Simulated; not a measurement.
# HgWO6Sr2, PBE: a self-consistent calculation at fixed positions

Program: an electronic-structure code (development build), plane waves with its own PAW datasets. The cell is a known structure type with other elements put in, then strained and with its atoms displaced. It was generated, and needn't be a real material.

## Input

Lengths are in Å, energies in eV and positions fractional. Keys for the starting density, mixing and convergence are left out.

```yaml
crystal:
  lattice:
    - [-0.025059, 4.152874, 4.117413]
    - [4.106548, -0.004074, 4.096428]
    - [4.126505, 4.151846, -0.024031]
  atoms:
    - { symbol: Hg, position: [0.496105, 0.482733, 0.468281] }
    - { symbol: W, position: [0.028251, 0.9902, 0.983375] }
    - { symbol: O, position: [0.73002, 0.285312, 0.297129] }
    - { symbol: O, position: [0.258536, 0.714359, 0.28071] }
    - { symbol: O, position: [0.31314, 0.756869, 0.688963] }
    - { symbol: O, position: [0.740802, 0.280783, 0.7032] }
    - { symbol: O, position: [0.307199, 0.276334, 0.679447] }
    - { symbol: O, position: [0.710961, 0.740462, 0.272159] }
    - { symbol: Sr, position: [0.29413, 0.201448, 0.265216] }
    - { symbol: Sr, position: [0.751325, 0.777629, 0.744509] }
kpoints:
  mp_grid: { grid: [4, 4, 4], shift: [0.0, 0.0, 0.5] }
magnetization:
  spin_polarized: false
scf:
  occupations: { method: fermi_dirac }
  lower_state_search: "off"
hamiltonian:
  pseudopotentials: { kind: paw }
  xc: pbe
basis:
  ecutwfc: 420
```

## Result

- Free energy: -34676.6354 eV per cell, -3467.6635 eV per atom (its zero depends on the PAW datasets)
- Energy extrapolated to zero smearing: -34676.5050 eV per cell
- Valence electrons: 90
- k-points at the start of the run: 32
- Spin: not polarised

Electrons near each atom are the smooth valence density's integral over a sphere (radii in Å: Hg 1.40, W 1.40, O 0.95, Sr 1.40). The spheres may overlap, only waves up to 11 Å⁻¹ are summed, and the values aren't ionic charges.

| Atom | Electrons |
|---|---|
| Hg 1 | 21.88 |
| W 2 | 11.97 |
| O 3 | 6.22 |
| O 4 | 5.82 |
| O 5 | 5.63 |
| O 6 | 5.61 |
| O 7 | 6.04 |
| O 8 | 5.65 |
| Sr 9 | 8.02 |
| Sr 10 | 7.98 |

Long-wave Fourier components of the smooth valence density, as its integral over the cell times exp(-iG·r), in electrons:

| h k l | d, Å | Re | Im |
|---|---|---|---|
| 1 0 0 | 4.792 | -14.2 | -1.33 |
| 0 0 1 | 4.790 | -15.6 | -2.80 |
| 0 1 0 | 4.759 | -6.63 | -0.74 |
| 1 1 1 | 4.753 | -9.35 | -4.84 |
| 1 0 1 | 4.154 | 22.9 | 4.28 |
| 0 1 1 | 4.129 | 22.6 | 8.20 |
| 1 1 0 | 4.119 | 22.6 | 0.30 |
| 1 0 -1 | 2.932 | 21.8 | -2.59 |
| 1 -1 0 | 2.930 | 18.7 | -4.31 |
| 1 1 2 | 2.927 | 18.8 | 7.62 |
| 0 1 -1 | 2.926 | 19.9 | -0.11 |
| 2 1 1 | 2.924 | 18.1 | -2.99 |
| 1 2 1 | 2.900 | 18.3 | 8.89 |
| 2 0 1 | 2.505 | -3.28 | -4.36 |

This state isn't known to be the ground state.
